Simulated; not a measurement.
# SeRb2Cl6, r2SCAN: a self-consistent calculation at fixed positions

Program: an electronic-structure code (development build), plane waves with its own PAW datasets. The cell is strained, with displaced atoms. It was generated, and needn't be a real material.

## Input

Lengths are in Å, energies in eV and positions fractional. Keys for the starting density, mixing and convergence are left out.

```yaml
crystal:
  lattice:
    - [-0.005397, 5.150841, 5.157896]
    - [5.145042, -0.002122, 5.154621]
    - [5.139657, 5.142181, 0.003262]
  atoms:
    - { symbol: Se, position: [0.991423, 0.007831, 0.998812] }
    - { symbol: Rb, position: [0.257031, 0.249537, 0.24337] }
    - { symbol: Rb, position: [0.747582, 0.748236, 0.753683] }
    - { symbol: Cl, position: [0.7546, 0.242473, 0.241676] }
    - { symbol: Cl, position: [0.235258, 0.765231, 0.240131] }
    - { symbol: Cl, position: [0.243496, 0.751361, 0.76209] }
    - { symbol: Cl, position: [0.760628, 0.228222, 0.757782] }
    - { symbol: Cl, position: [0.233864, 0.244676, 0.762612] }
    - { symbol: Cl, position: [0.763913, 0.754693, 0.243579] }
kpoints:
  mp_grid: { grid: [3, 3, 3], shift: [0.0, 0.0, 0.5] }
magnetization:
  spin_polarized: false
scf:
  occupations: { method: fermi_dirac }
  lower_state_search: "off"
hamiltonian:
  pseudopotentials: { kind: paw }
  xc: r2scan
basis:
  ecutwfc: 500
```

## Result

- Free energy: -18547.0092 eV per cell, -2060.7788 eV per atom (its zero depends on the PAW datasets)
- Energy extrapolated to zero smearing: -18547.0092 eV per cell
- Valence electrons: 76
- k-points at the start of the run: 14
- Spin: not polarised

Electrons near each atom are the smooth valence density's integral over a sphere (radii in Å: Se 1.40, Rb 1.40, Cl 1.28). The spheres may overlap, only waves up to 11 Å⁻¹ are summed, and the values aren't ionic charges.

| Atom | Electrons |
|---|---|
| Se 1 | 14.64 |
| Rb 2 | 7.42 |
| Rb 3 | 7.42 |
| Cl 4 | 6.15 |
| Cl 5 | 6.15 |
| Cl 6 | 6.14 |
| Cl 7 | 6.16 |
| Cl 8 | 6.15 |
| Cl 9 | 6.15 |

Long-wave Fourier components of the smooth valence density, as the integral over the cell of the density times exp(-iG·r), in electrons:

| h k l | d, Å | Re | Im |
|---|---|---|---|
| 1 0 0 | 5.952 | 16.0 | 0.72 |
| 0 1 0 | 5.947 | 16.0 | -0.58 |
| 1 1 1 | 5.944 | 15.7 | 0.19 |
| 0 0 1 | 5.939 | 16.6 | 0.08 |
| 1 1 0 | 5.155 | 11.5 | 0.72 |
| 1 0 1 | 5.148 | 11.5 | 0.47 |
| 0 1 1 | 5.145 | 11.4 | -0.76 |
| 2 1 1 | 3.645 | 13.3 | 0.38 |
| 1 -1 0 | 3.643 | 13.2 | 1.22 |
| 1 0 -1 | 3.642 | 13.2 | -0.03 |
| 1 2 1 | 3.642 | 13.1 | -0.04 |
| 0 1 -1 | 3.640 | 13.3 | -0.73 |
| 1 1 2 | 3.635 | 13.2 | -0.34 |
| 2 1 0 | 3.109 | 10.4 | 0.61 |

This state isn't known to be the ground state.
